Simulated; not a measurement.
# F6NaVCs2, ωPBEh: a self-consistent calculation at fixed positions

Program: an electronic-structure code (development build), plane waves with its own PAW datasets. The cell is a known structure type with other elements put in, at an estimated volume. It was generated, and needn't be a real material.

## Input

Lengths are in Å, energies in eV and positions fractional. Keys for the starting density, mixing and convergence are left out.

```yaml
crystal:
  lattice:
    - [0.0, 4.209873, 4.209873]
    - [4.209873, 0.0, 4.209873]
    - [4.209873, 4.209873, 0.0]
  atoms:
    - { symbol: F, position: [0.77, 0.23, 0.23] }
    - { symbol: F, position: [0.23, 0.77, 0.23] }
    - { symbol: F, position: [0.23, 0.77, 0.77] }
    - { symbol: F, position: [0.77, 0.23, 0.77] }
    - { symbol: F, position: [0.23, 0.23, 0.77] }
    - { symbol: F, position: [0.77, 0.77, 0.23] }
    - { symbol: Na, position: [0.5, 0.5, 0.5] }
    - { symbol: V, position: [0.0, 0.0, 0.0] }
    - { symbol: Cs, position: [0.25, 0.25, 0.25] }
    - { symbol: Cs, position: [0.75, 0.75, 0.75] }
kpoints:
  mp_grid: { grid: [2, 2, 2], shift: [0, 0, 0] }
magnetization:
  spin_polarized: false
scf:
  occupations: { method: fermi_dirac }
hamiltonian:
  pseudopotentials: { kind: paw }
  xc: wpbeh
basis:
  ecutwfc: 420
```

## Result

The hybrid ran on the mesh above. Its free energy and density were then corrected to a 4×4×4 mesh, by adding the change that a PBE run showed between the two meshes.

- Free energy: -20603.9079 eV per cell, -2060.3908 eV per atom (its zero depends on the PAW datasets)
- Valence electrons: 82
- k-points at the start of the run: 3
- Spin: not polarised

Electrons near each atom are the smooth valence density's integral over a sphere (radii in Å: F 0.96, Na 1.40, V 1.40, Cs 1.40). The spheres may overlap, only waves up to 11 Å⁻¹ are summed, and the values aren't ionic charges.

| Atom | Electrons |
|---|---|
| F 1 | 6.77 |
| F 2 | 6.77 |
| F 3 | 6.77 |
| F 4 | 6.77 |
| F 5 | 6.77 |
| F 6 | 6.77 |
| Na 7 | 8.45 |
| V 8 | 12.99 |
| Cs 9 | 6.73 |
| Cs 10 | 6.73 |

Long-wave Fourier components of the smooth valence density, as the integral over the cell of the density times exp(-iG·r), in electrons:

| h k l | d, Å | Re | Im |
|---|---|---|---|
| 0 0 1 | 4.861 | 7.57 | 0.00 |
| 0 1 0 | 4.861 | 7.57 | 0.00 |
| 1 0 0 | 4.861 | 7.57 | 0.00 |
| 1 1 1 | 4.861 | 7.57 | 0.00 |
| 0 1 1 | 4.210 | 20.3 | 0.00 |
| 1 0 1 | 4.210 | 20.3 | 0.00 |
| 1 1 0 | 4.210 | 20.3 | 0.00 |
| 0 1 -1 | 2.977 | 10.3 | 0.00 |
| 1 0 -1 | 2.977 | 10.3 | 0.00 |
| 1 1 2 | 2.977 | 10.3 | 0.00 |
| 1 2 1 | 2.977 | 10.3 | 0.00 |
| 1 -1 0 | 2.977 | 10.3 | 0.00 |
| 2 1 1 | 2.977 | 10.3 | 0.00 |
| 0 1 2 | 2.539 | -0.15 | 0.00 |

This state isn't known to be the ground state.
